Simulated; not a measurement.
# Hg2Cr2O6, PBE: a self-consistent calculation at fixed positions

Program: an electronic-structure code (development build), plane waves with its own PAW datasets. The cell is a known structure type with other elements put in, at an estimated volume. It was generated, and needn't be a real material.

## Input

Lengths are in Å, energies in eV and positions fractional. Keys for the starting density, mixing and convergence are left out.

```yaml
crystal:
  lattice:
    - [2.76046187, 4.78125669, 0.0]
    - [-2.76046187, 4.78125669, 0.0]
    - [0.0, -3.18750479, 4.56717227]
  atoms:
    - { symbol: Hg, position: [0.0, 0.0, 0.0] }
    - { symbol: Hg, position: [0.5, 0.5, 0.5] }
    - { symbol: Cr, position: [0.2212, 0.2212, 0.6636], spin: 3.0 }
    - { symbol: Cr, position: [0.7212, 0.7212, 0.1636], spin: 3.0 }
    - { symbol: O, position: [0.3973, 0.5233, 0.8629] }
    - { symbol: O, position: [0.9423, 0.3973, 0.8629] }
    - { symbol: O, position: [0.5233, 0.9423, 0.8629] }
    - { symbol: O, position: [0.4423, 0.0233, 0.3629] }
    - { symbol: O, position: [0.0233, 0.8973, 0.3629] }
    - { symbol: O, position: [0.8973, 0.4423, 0.3629] }
kpoints:
  mp_grid: { grid: [4, 4, 4], shift: [0.0, 0.0, 0.5] }
magnetization:
  spin_polarized: true
scf:
  occupations: { method: gaussian, width: 0.047 }
hamiltonian:
  pseudopotentials: { kind: paw }
  xc: pbe
basis:
  ecutwfc: 420
```

## Result

- Free energy: -37781.7881 eV per cell, -3778.1788 eV per atom (its zero depends on the PAW datasets)
- Energy extrapolated to zero smearing: -37781.7833 eV per cell
- Valence electrons: 104
- k-points at the start of the run: 10
- Spin: collinear
- Total spin moment of the cell: about 4.0 μB

Electrons near each atom are the smooth valence density's integral over a sphere (radii in Å: Hg 1.40, Cr 1.40, O 0.95). The spheres may overlap, only waves up to 11 Å⁻¹ are summed, and the values aren't ionic charges. The spin moments are the program's own, from other spheres that don't overlap.

| Atom | Electrons | Spin moment, μB |
|---|---|---|
| Hg 1 | 18.46 | -0.01 |
| Hg 2 | 18.46 | -0.01 |
| Cr 3 | 13.94 | 1.81 |
| Cr 4 | 13.94 | 1.81 |
| O 5 | 5.61 | -0.08 |
| O 6 | 5.61 | -0.08 |
| O 7 | 5.61 | -0.08 |
| O 8 | 5.61 | -0.08 |
| O 9 | 5.61 | -0.08 |
| O 10 | 5.61 | -0.08 |

Long-wave Fourier components of the smooth valence density, as its integral over the cell times exp(-iG·r), in electrons:

| h k l | d, Å | Re | Im |
|---|---|---|---|
| 0 1 -1 | 3.921 | 3.47 | 13.4 |
| 1 0 -1 | 3.921 | 3.47 | 13.4 |
| 1 1 0 | 3.921 | 3.47 | -13.4 |
| 0 1 1 | 2.784 | 32.5 | 5.51 |
| 1 0 1 | 2.784 | 32.5 | 5.51 |
| 1 1 -2 | 2.784 | 32.5 | -5.51 |
| 1 2 -1 | 2.760 | 31.1 | 0.00 |
| 1 -1 0 | 2.760 | 31.1 | 0.00 |
| 2 1 -1 | 2.760 | 31.1 | 0.00 |
| 1 2 0 | 2.362 | -8.22 | 7.00 |
| 1 2 -2 | 2.362 | 8.22 | 7.00 |
| 1 -1 1 | 2.362 | -8.22 | 7.00 |
| 1 -1 -1 | 2.362 | 8.22 | 7.00 |
| 2 1 0 | 2.362 | 8.22 | -7.00 |

This state isn't known to be the ground state.
